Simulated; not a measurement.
# Hf2C2O8, r2SCAN: a self-consistent calculation at fixed positions

Program: an electronic-structure code (development build), plane waves with its own PAW datasets. The cell is a known structure type with other elements put in, at an estimated volume, with no exact symmetry. It was generated, and needn't be a real material.

## Input

Lengths are in Å, energies in eV and positions fractional. Keys for the starting density, mixing and convergence are left out.

```yaml
crystal:
  lattice:
    - [-3.17858401, 3.09734245, 2.72972368]
    - [3.28703491, -3.15517354, 2.91299479]
    - [3.2017508, 3.17834033, -2.79346282]
  atoms:
    - { symbol: Hf, position: [0.856362, 0.112199, 0.745355] }
    - { symbol: Hf, position: [0.11695, 0.869412, 0.248059] }
    - { symbol: C, position: [0.371387, 0.628392, 0.749103] }
    - { symbol: C, position: [0.621325, 0.372279, 0.249125] }
    - { symbol: O, position: [0.262235, 0.209469, 0.068606] }
    - { symbol: O, position: [0.178753, 0.623782, 0.930409] }
    - { symbol: O, position: [0.631046, 0.206602, 0.430376] }
    - { symbol: O, position: [0.185418, 0.249189, 0.564744] }
    - { symbol: O, position: [0.736543, 0.813239, 0.939701] }
    - { symbol: O, position: [0.787588, 0.734172, 0.432166] }
    - { symbol: O, position: [0.374881, 0.803054, 0.561663] }
    - { symbol: O, position: [0.799095, 0.348419, 0.056084] }
kpoints:
  mp_grid: { grid: [4, 4, 4], shift: [0.5, 0.5, 0.0] }
magnetization:
  spin_polarized: false
scf:
  occupations: { method: fermi_dirac }
  lower_state_search: "off"
hamiltonian:
  pseudopotentials: { kind: paw }
  xc: r2scan
basis:
  ecutwfc: 500
```

## Result

- Free energy: -36522.2228 eV per cell, -3043.5186 eV per atom (its zero depends on the PAW datasets)
- Energy extrapolated to zero smearing: -36522.2228 eV per cell
- Valence electrons: 108
- k-points at the start of the run: 32
- Spin: not polarised

Electrons near each atom are the smooth valence density's integral over a sphere (radii in Å: Hf 1.40, C 1.06, O 0.95). The spheres may overlap, only waves up to 11 Å⁻¹ are summed, and the values aren't ionic charges.

| Atom | Electrons |
|---|---|
| Hf 1 | 24.69 |
| Hf 2 | 24.46 |
| C 3 | 3.98 |
| C 4 | 4.19 |
| O 5 | 5.87 |
| O 6 | 5.80 |
| O 7 | 5.89 |
| O 8 | 5.76 |
| O 9 | 5.89 |
| O 10 | 5.81 |
| O 11 | 5.89 |
| O 12 | 5.83 |

Long-wave Fourier components of the smooth valence density, as its integral over the cell times exp(-iG·r), in electrons:

| h k l | d, Å | Re | Im |
|---|---|---|---|
| 0 0 1 | 4.527 | -0.23 | -0.18 |
| 1 -1 0 | 4.492 | -0.45 | 1.12 |
| 0 1 0 | 4.337 | 25.4 | 0.72 |
| 0 1 -1 | 4.238 | -23.7 | -1.78 |
| 1 0 -1 | 4.178 | 25.7 | 1.18 |
| 1 0 0 | 4.152 | 23.2 | 2.92 |
| 1 -1 -1 | 3.243 | 45.3 | 1.37 |
| 1 -1 1 | 3.137 | -45.5 | -1.87 |
| 1 1 -1 | 2.819 | 1.03 | 2.57 |
| 1 -2 0 | 2.604 | -9.40 | 0.94 |
| 0 1 1 | 2.597 | 9.73 | 1.06 |
| 1 -2 1 | 2.555 | -12.4 | 0.58 |
| 1 0 -2 | 2.547 | -9.54 | -0.11 |
| 0 1 -2 | 2.534 | -10.3 | -0.02 |

This state isn't known to be the ground state.
